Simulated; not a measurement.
# Na2F4H2, PBEsol: a self-consistent calculation at fixed positions

Program: an electronic-structure code (development build), plane waves with its own PAW datasets. The cell is a slab in vacuum. It was generated, and needn't be a real material.

## Input

Lengths are in Å, energies in eV and positions fractional. Keys for the starting density, mixing and convergence are left out.

```yaml
crystal:
  lattice:
    - [5.099087, 0.0, 0.0]
    - [1.170602, -3.185043, 0.0]
    - [0.0, 0.0, 21.7983165]
  atoms:
    - { symbol: Na, position: [0.993645, 0.131075, 0.39105237] }
    - { symbol: Na, position: [0.128618, 0.553819, 0.52781838] }
    - { symbol: F, position: [0.363037, 0.933138, 0.47297733] }
    - { symbol: F, position: [0.461529, 0.36485, 0.60894763] }
    - { symbol: F, position: [0.807398, 0.663703, 0.44448688] }
    - { symbol: F, position: [0.9436, 0.15896, 0.58340679] }
    - { symbol: H, position: [0.579798, 0.819935, 0.45759353] }
    - { symbol: H, position: [0.70887, 0.229174, 0.59463649] }
kpoints:
  mp_grid: { grid: [4, 6, 1], shift: [0.5, 0.5, 0.0] }
magnetization:
  spin_polarized: false
scf:
  occupations: { method: fermi_dirac }
hamiltonian:
  pseudopotentials: { kind: paw }
  xc: pbesol
basis:
  ecutwfc: 420
efield:
  axis: 3
  dipole_correction: true
```

## Result

- Free energy: -6188.2448 eV per cell, -773.5306 eV per atom (its zero depends on the PAW datasets)
- Energy extrapolated to zero smearing: -6188.1920 eV per cell
- Valence electrons: 48
- k-points at the start of the run: 12
- Spin: not polarised

Electrons near each atom are the smooth valence density's integral over a sphere (radii in Å: Na 1.40, F 0.96, H 0.66). The spheres may overlap, only waves up to 11 Å⁻¹ are summed, and the values aren't ionic charges.

| Atom | Electrons |
|---|---|
| Na 1 | 8.31 |
| Na 2 | 8.37 |
| F 3 | 6.78 |
| F 4 | 6.60 |
| F 5 | 6.78 |
| F 6 | 6.72 |
| H 7 | 1.00 |
| H 8 | 0.78 |

Long-wave Fourier components of the smooth valence density, as its integral over the cell times exp(-iG·r), in electrons:

| h k l | d, Å | Re | Im |
|---|---|---|---|
| 0 0 1 | 21.798 | -42.3 | 0.72 |
| 0 0 2 | 10.899 | 27.6 | -1.11 |
| 0 0 3 | 7.266 | -9.94 | 0.72 |
| 0 0 4 | 5.450 | -4.39 | 0.57 |
| 1 0 0 | 4.786 | 10.1 | -2.45 |
| 1 0 1 | 4.675 | -6.80 | -1.99 |
| 1 0 -1 | 4.675 | -10.8 | 7.56 |
| 1 0 2 | 4.382 | 1.86 | 2.54 |
| 1 0 -2 | 4.382 | 9.04 | -10.0 |
| 0 0 5 | 4.360 | 11.3 | -2.34 |
| 1 0 3 | 3.997 | 3.42 | 2.06 |
| 1 0 -3 | 3.997 | -5.53 | 8.29 |
| 0 0 6 | 3.633 | -10.4 | 3.93 |
| 1 0 4 | 3.596 | -7.73 | -10.4 |

This state isn't known to be the ground state.
